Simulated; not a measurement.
# Ga2Pt2Mn2, LDA: a self-consistent calculation at fixed positions

Program: an electronic-structure code (development build), plane waves with its own PAW datasets. The cell is a slab in vacuum. It was generated, and needn't be a real material.

## Input

Lengths are in Å, energies in eV and positions fractional. Keys for the starting density, mixing and convergence are left out.

```yaml
crystal:
  lattice:
    - [5.492333, 0.0, 0.0]
    - [0.024298, -4.257451, 0.0]
    - [0.0, 0.0, 19.64272586]
  atoms:
    - { symbol: Ga, position: [0.749563, 0.265449, 0.56726984], spin: 0.0 }
    - { symbol: Ga, position: [0.23984, 0.228432, 0.43454621], spin: 0.0 }
    - { symbol: Pt, position: [0.238418, 0.278017, 0.56062939], spin: 0.0 }
    - { symbol: Pt, position: [0.73882, 0.258229, 0.43273017], spin: 0.0 }
    - { symbol: Mn, position: [0.986596, 0.755917, 0.5009815], spin: 4.5 }
    - { symbol: Mn, position: [0.493353, 0.745936, 0.49691753], spin: -4.5 }
kpoints:
  mp_grid: { grid: [4, 4, 1], shift: [0.0, 0.0, 0.0] }
magnetization:
  spin_polarized: true
scf:
  occupations: { method: fermi_dirac }
hamiltonian:
  pseudopotentials: { kind: paw }
  xc: lda
efield:
  axis: 3
  dipole_correction: true
  amplitude: -0.212
basis:
  ecutwfc: 420
```

## Result

- Free energy: -39582.2137 eV per cell, -6597.0356 eV per atom (its zero depends on the PAW datasets)
- Energy extrapolated to zero smearing: -39582.1415 eV per cell
- Valence electrons: 92
- k-points at the start of the run: 10
- Spin: collinear
- Total spin moment of the cell: about 0.0 μB

Electrons near each atom are the smooth valence density's integral over a sphere (radii in Å: Ga 1.40, Pt 1.40, Mn 1.40). The spheres may overlap, only waves up to 11 Å⁻¹ are summed, and the values aren't ionic charges. The spin moments are the program's own, from other spheres that don't overlap.

| Atom | Electrons | Spin moment, μB |
|---|---|---|
| Ga 1 | 11.91 | 0.00 |
| Ga 2 | 11.99 | 0.00 |
| Pt 3 | 16.89 | 0.01 |
| Pt 4 | 16.82 | -0.01 |
| Mn 5 | 14.10 | 3.68 |
| Mn 6 | 14.08 | -3.69 |

Long-wave Fourier components of the smooth valence density, as the integral over the cell of the density times exp(-iG·r), in electrons:

| h k l | d, Å | Re | Im |
|---|---|---|---|
| 0 0 1 | 19.643 | -85.9 | -0.71 |
| 0 0 2 | 9.821 | 69.2 | 1.13 |
| 0 0 3 | 6.548 | -46.2 | -1.10 |
| 1 0 0 | 5.492 | 0.70 | 0.58 |
| 1 0 1 | 5.289 | 2.05 | 0.60 |
| 1 0 -1 | 5.289 | -3.37 | -1.16 |
| 0 0 4 | 4.911 | 22.4 | 0.64 |
| 1 0 2 | 4.794 | -4.20 | -2.11 |
| 1 0 -2 | 4.794 | 5.24 | 1.12 |
| 0 1 0 | 4.258 | -2.61 | -24.0 |
| 1 0 3 | 4.208 | 5.28 | 3.52 |
| 1 0 -3 | 4.208 | -5.94 | -0.70 |
| 0 1 1 | 4.161 | 2.07 | 18.2 |
| 0 1 -1 | 4.161 | 2.67 | 21.4 |

This state isn't known to be the ground state.
